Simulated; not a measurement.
# Se2K2Cu2, PBE: a self-consistent calculation at fixed positions

Program: an electronic-structure code (development build), plane waves with its own PAW datasets. The cell is a known structure type with other elements put in, then strained and with its atoms displaced. It was generated, and needn't be a real material.

## Input

Lengths are in Å, energies in eV and positions fractional. Keys for the starting density, mixing and convergence are left out.

```yaml
crystal:
  lattice:
    - [4.499385, 0.021441, 0.037186]
    - [0.021441, 4.455563, -0.009755]
    - [0.061856, -0.016227, 7.459384]
  atoms:
    - { symbol: Se, position: [0.252418, 0.25612, 0.731286] }
    - { symbol: Se, position: [0.725517, 0.744971, 0.269867] }
    - { symbol: K, position: [0.229616, 0.254163, 0.153345] }
    - { symbol: K, position: [0.740432, 0.744182, 0.837642] }
    - { symbol: Cu, position: [0.739051, 0.255975, 0.502406] }
    - { symbol: Cu, position: [0.23655, 0.742074, 0.517939] }
kpoints:
  mp_grid: { grid: [4, 4, 3], shift: [0.5, 0.5, 0.5] }
magnetization:
  spin_polarized: false
scf:
  occupations: { method: cold, width: 0.0196 }
  lower_state_search: "off"
hamiltonian:
  pseudopotentials: { kind: paw }
  xc: pbe
basis:
  ecutwfc: 420
```

## Result

- Free energy: -27266.9290 eV per cell, -4544.4882 eV per atom (its zero depends on the PAW datasets)
- Energy extrapolated to zero smearing: -27266.9290 eV per cell
- Valence electrons: 88
- k-points at the start of the run: 24
- Spin: not polarised

Electrons near each atom are the smooth valence density's integral over a sphere (radii in Å: Se 1.40, K 1.40, Cu 1.40). The spheres may overlap, only waves up to 11 Å⁻¹ are summed, and the values aren't ionic charges.

| Atom | Electrons |
|---|---|
| Se 1 | 14.94 |
| Se 2 | 14.90 |
| K 3 | 7.86 |
| K 4 | 7.92 |
| Cu 5 | 18.10 |
| Cu 6 | 18.12 |

Long-wave Fourier components of the smooth valence density, as the integral over the cell of the density times exp(-iG·r), in electrons:

| h k l | d, Å | Re | Im |
|---|---|---|---|
| 0 0 1 | 7.459 | -31.1 | 2.54 |
| 1 0 0 | 4.499 | -1.54 | -0.08 |
| 0 1 0 | 4.455 | -2.81 | 0.01 |
| 1 0 1 | 3.881 | 16.5 | 0.44 |
| 0 1 -1 | 3.833 | -11.8 | -0.03 |
| 1 0 -1 | 3.824 | -15.9 | -1.36 |
| 0 1 1 | 3.817 | 14.4 | -0.52 |
| 0 0 2 | 3.729 | 2.33 | -4.14 |
| 1 1 0 | 3.181 | -3.25 | -0.06 |
| 1 -1 0 | 3.151 | 3.20 | 0.47 |
| 1 1 1 | 2.935 | -34.3 | -1.24 |
| 1 -1 1 | 2.918 | 33.1 | 0.78 |
| 1 1 -1 | 2.917 | -28.7 | -4.22 |
| 1 0 2 | 2.895 | -14.8 | -1.43 |

This state isn't known to be the ground state.
